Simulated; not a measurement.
# O, a composed functional: a self-consistent calculation at fixed positions

Program: an electronic-structure code (development build), plane waves with its own PAW datasets. The system is an isolated atom, molecule or cluster in a periodic box.

## Input

Lengths are in Å, energies in eV and positions fractional. Keys for the starting density, mixing and convergence are left out.

```yaml
crystal:
  lattice:
    - [8.629122, 0.0, 0.0]
    - [0.0, 10.301953, 0.0]
    - [0.0, 0.0, 10.970558]
  atoms:
    - { symbol: O, position: [0.542453, 0.770788, 0.777387] }
kpoints:
  mp_grid: { grid: [1, 1, 1], shift: [0.0, 0.0, 0.0] }
magnetization:
  spin_polarized: false
scf:
  occupations: { method: fermi_dirac }
  lower_state_search: "off"
hamiltonian:
  pseudopotentials: { kind: paw }
  xc: { exchange: rpw86, correlation: lyp }
basis:
  ecutwfc: 420
```

## Result

- Free energy: -567.0453 eV per cell, -567.0453 eV per atom (its zero depends on the PAW datasets)
- Energy extrapolated to zero smearing: -566.8544 eV per cell
- Valence electrons: 6
- k-points at the start of the run: 1
- Spin: not polarised

Electrons near each atom are the smooth valence density's integral over a sphere (radii in Å: O 0.95). The spheres may overlap, only waves up to 11 Å⁻¹ are summed, and the values aren't ionic charges.

| Atom | Electrons |
|---|---|
| O 1 | 4.98 |

Long-wave Fourier components of the smooth valence density, as its integral over the cell times exp(-iG·r), in electrons:

| h k l | d, Å | Re | Im |
|---|---|---|---|
| 0 0 1 | 10.971 | 1.00 | 5.74 |
| 0 1 0 | 10.302 | 0.76 | 5.75 |
| 1 0 0 | 8.629 | -5.51 | 1.51 |
| 0 1 1 | 7.510 | -5.38 | 1.68 |
| 0 1 -1 | 7.510 | 5.63 | 0.23 |
| 1 0 1 | 6.782 | -2.36 | -5.03 |
| 1 0 -1 | 6.782 | 0.53 | 5.53 |
| 1 1 0 | 6.615 | -2.14 | -5.10 |
| 1 -1 0 | 6.615 | 0.75 | 5.48 |
| 1 1 1 | 5.665 | 4.53 | -2.90 |
| 1 1 -1 | 5.665 | -5.24 | 1.20 |
| 1 -1 1 | 5.665 | -5.12 | 1.63 |
| 1 -1 -1 | 5.665 | 5.37 | 0.19 |
| 0 0 2 | 5.485 | -5.02 | 1.80 |

This state isn't known to be the ground state.
